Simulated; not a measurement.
# Bi2SrO6, PBE: a self-consistent calculation at fixed positions

Program: an electronic-structure code (development build), plane waves with its own PAW datasets. The cell is a crystal's, with a point defect. It was generated, and needn't be a real material.

## Input

Lengths are in Å, energies in eV and positions fractional. Keys for the starting density, mixing and convergence are left out.

```yaml
crystal:
  lattice:
    - [2.812636, 4.87408, 0.003534]
    - [-2.808694, 4.871804, -0.004818]
    - [0.00805, -0.000714, 5.407359]
  atoms:
    - { symbol: Bi, position: [0.008692, 0.997442, 0.009866] }
    - { symbol: Sr, position: [0.346896, 0.334219, 0.493368] }
    - { symbol: Bi, position: [0.704143, 0.646446, 0.511805] }
    - { symbol: O, position: [0.624248, 0.373968, 0.294122] }
    - { symbol: O, position: [0.991276, 0.651925, 0.262566] }
    - { symbol: O, position: [0.34019, 0.016693, 0.265319] }
    - { symbol: O, position: [0.995031, 0.39347, 0.729154] }
    - { symbol: O, position: [0.365607, 0.625139, 0.729628] }
    - { symbol: O, position: [0.632655, 0.998355, 0.731177] }
kpoints:
  mp_grid: { grid: [4, 4, 4], shift: [0.0, 0.0, 0.5] }
magnetization:
  spin_polarized: false
scf:
  occupations: { method: fermi_dirac }
  lower_state_search: "off"
hamiltonian:
  pseudopotentials: { kind: paw }
  xc: pbe
total_charge: -2
basis:
  ecutwfc: 420
```

## Result

- Free energy: -31719.7168 eV per cell, -3524.4130 eV per atom (its zero depends on the PAW datasets)
- Energy extrapolated to zero smearing: -31719.7140 eV per cell
- Valence electrons: 78
- k-points at the start of the run: 32
- Spin: not polarised

Electrons near each atom are the smooth valence density's integral over a sphere (radii in Å: Bi 1.40, Sr 1.40, O 0.95). The spheres may overlap, only waves up to 11 Å⁻¹ are summed, and the values aren't ionic charges.

| Atom | Electrons |
|---|---|
| Bi 1 | 12.56 |
| Sr 2 | 9.02 |
| Bi 3 | 13.20 |
| O 4 | 5.71 |
| O 5 | 5.67 |
| O 6 | 5.61 |
| O 7 | 5.75 |
| O 8 | 5.64 |
| O 9 | 5.65 |

Long-wave Fourier components of the smooth valence density, as its integral over the cell times exp(-iG·r), in electrons:

| h k l | d, Å | Re | Im |
|---|---|---|---|
| 0 0 1 | 5.407 | -12.2 | -0.03 |
| 1 1 0 | 4.873 | -2.28 | -2.06 |
| 1 0 0 | 4.871 | 0.55 | 3.81 |
| 0 1 0 | 4.868 | -3.49 | 3.41 |
| 1 0 1 | 3.624 | 14.5 | -6.19 |
| 0 1 -1 | 3.623 | 19.9 | 0.53 |
| 1 1 -1 | 3.620 | 16.4 | 3.43 |
| 1 1 1 | 3.619 | 16.5 | 0.04 |
| 1 0 -1 | 3.615 | 17.6 | -3.82 |
| 0 1 1 | 3.613 | 17.6 | -3.43 |
| 2 1 0 | 2.814 | 4.75 | -4.10 |
| 1 2 0 | 2.812 | 6.35 | -0.56 |
| 1 -1 0 | 2.811 | 7.63 | -5.11 |
| 0 0 2 | 2.704 | -5.97 | -0.99 |

This state isn't known to be the ground state.
